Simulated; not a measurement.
# Ni2Sn2Ti2, a composed functional: a self-consistent calculation at fixed positions

Program: an electronic-structure code (development build), plane waves with its own PAW datasets. The cell is strained, with displaced atoms. It was generated, and needn't be a real material.

## Input

Lengths are in Å, energies in eV and positions fractional. Keys for the starting density, mixing and convergence are left out.

```yaml
crystal:
  lattice:
    - [-5.941945, 3.008222, 2.99961]
    - [2.94412, 0.001081, 2.944825]
    - [2.947873, 2.964695, -0.002671]
  atoms:
    - { symbol: Ni, position: [0.216296, 0.762988, 0.698457] }
    - { symbol: Ni, position: [0.723443, 0.247983, 0.178237] }
    - { symbol: Sn, position: [0.134444, 0.406392, 0.39714] }
    - { symbol: Sn, position: [0.65657, 0.885842, 0.861352] }
    - { symbol: Ti, position: [0.049099, 0.001695, 0.976364] }
    - { symbol: Ti, position: [0.512884, 0.497731, 0.527809] }
kpoints:
  mp_grid: { grid: [2, 3, 3], shift: [0, 0, 0] }
magnetization:
  spin_polarized: false
scf:
  occupations: { method: fermi_dirac }
hamiltonian:
  pseudopotentials: { kind: paw }
  xc:
    exchange: hjs_pbesol
    correlation: pbesol
    exx: { coeff: 0.323, omega: 0.26 }
basis:
  ecutwfc: 420
```

## Result

The hybrid ran on the mesh above. Its free energy and density were then corrected to a 3×5×5 mesh, by adding the change that a PBEsol run showed between the two meshes.

- Free energy: -28555.7497 eV per cell, -4759.2916 eV per atom (its zero depends on the PAW datasets)
- Valence electrons: 88
- k-points at the start of the run: 10
- Spin: not polarised

Electrons near each atom are the smooth valence density's integral over a sphere (radii in Å: Ni 1.38, Sn 1.40, Ti 1.40). The spheres may overlap, only waves up to 11 Å⁻¹ are summed, and the values aren't ionic charges.

| Atom | Electrons |
|---|---|
| Ni 1 | 18.05 |
| Ni 2 | 17.96 |
| Sn 3 | 13.08 |
| Sn 4 | 12.84 |
| Ti 5 | 11.17 |
| Ti 6 | 10.89 |

Long-wave Fourier components of the smooth valence density, as the integral over the cell of the density times exp(-iG·r), in electrons:

| h k l | d, Å | Re | Im |
|---|---|---|---|
| 1 0 0 | 6.902 | 1.65 | -1.16 |
| 0 0 1 | 3.573 | 0.33 | 4.95 |
| 1 -1 -1 | 3.556 | -1.29 | -6.74 |
| 0 1 0 | 3.556 | 0.68 | 0.75 |
| 2 0 0 | 3.451 | -17.2 | -34.3 |
| 1 0 -1 | 3.417 | -11.6 | 20.7 |
| 0 1 1 | 3.413 | -8.58 | 7.37 |
| 1 -1 0 | 3.411 | -12.9 | 8.33 |
| 1 0 1 | 2.975 | 20.7 | 14.5 |
| 1 1 0 | 2.959 | 25.1 | 5.69 |
| 2 -1 -1 | 2.958 | 23.8 | -2.71 |
| 1 1 1 | 2.725 | 3.02 | 0.28 |
| 2 -1 0 | 2.724 | -5.11 | -1.21 |
| 2 0 -1 | 2.722 | -6.70 | -1.54 |

This state isn't known to be the ground state. Spin polarisation was switched off, and a magnetic state may lie much lower.
